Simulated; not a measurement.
# Ag2Nd2, PBE +U: a self-consistent calculation at fixed positions

Program: an electronic-structure code (development build), plane waves with its own PAW datasets. The cell matches entry 1509479 of the Crystallography Open Database, at 1.032 times its volume per atom.

## Input

Lengths are in Å, energies in eV and positions fractional. Keys for the starting density, mixing and convergence are left out.

```yaml
crystal:
  lattice:
    - [3.76899235, 3.76899235, 0.0]
    - [0.0, 3.76899235, 3.76899235]
    - [3.76899235, 0.0, 3.76899235]
  atoms:
    - { symbol: Ag, position: [0.0, 0.0, 0.0], spin: 0.0 }
    - { symbol: Ag, position: [0.5, 0.5, 0.5], spin: 0.0 }
    - { symbol: Nd, position: [0.25, 0.25, 0.25], spin: 3.0 }
    - { symbol: Nd, position: [0.75, 0.75, 0.75], spin: 3.0 }
kpoints:
  mp_grid: { grid: [4, 4, 4], shift: [0.0, 0.0, 0.0] }
magnetization:
  spin_polarized: true
scf:
  occupations: { method: fermi_dirac }
hamiltonian:
  pseudopotentials: { kind: paw }
  xc: pbe
  hubbard:
    projectors: all-electron-ortho-atomic
    sites: [{ species: Nd, l: f, u_eff: 3.36 }]
basis:
  ecutwfc: 420
```

## Result

- Free energy: -29843.1230 eV per cell, -7460.7807 eV per atom (its zero depends on the PAW datasets)
- Energy extrapolated to zero smearing: -29843.0207 eV per cell
- Valence electrons: 66
- k-points at the start of the run: 36 (the crystal's symmetry wasn't imposed)
- Spin: collinear
- Total spin moment of the cell: about 7.2 μB

Electrons near each atom are the smooth valence density's integral over a sphere (radii in Å: Ag 1.40, Nd 1.40). The spheres may overlap, only waves up to 11 Å⁻¹ are summed, and the values aren't ionic charges. The spin moments are the program's own, from other spheres that don't overlap.

| Atom | Electrons | Spin moment, μB |
|---|---|---|
| Ag 1 | 18.08 | 0.03 |
| Ag 2 | 18.08 | 0.03 |
| Nd 3 | 11.50 | 3.40 |
| Nd 4 | 11.50 | 3.40 |

Long-wave Fourier components of the smooth valence density, as its integral over the cell times exp(-iG·r), in electrons:

| h k l | d, Å | Re | Im |
|---|---|---|---|
| 1 1 0 | 3.769 | 12.5 | 0.00 |
| 0 1 1 | 3.769 | 12.5 | 0.00 |
| 1 0 1 | 3.769 | 12.5 | 0.00 |
| 0 1 -1 | 2.665 | 34.1 | 0.00 |
| 1 0 -1 | 2.665 | 34.1 | 0.00 |
| 1 2 1 | 2.665 | 34.1 | 0.00 |
| 1 -1 0 | 2.665 | 34.1 | 0.00 |
| 2 1 1 | 2.665 | 34.1 | 0.00 |
| 1 1 2 | 2.665 | 34.1 | 0.00 |
| 0 2 0 | 2.176 | 10.4 | 0.00 |
| 2 0 0 | 2.176 | 10.4 | 0.00 |
| 2 2 2 | 2.176 | 10.4 | 0.00 |
| 0 0 2 | 2.176 | 10.4 | 0.00 |
| 2 2 0 | 1.885 | 20.7 | 0.00 |

This state isn't known to be the ground state. An open f shell has many self-consistent states, and a run often ends in a higher one.
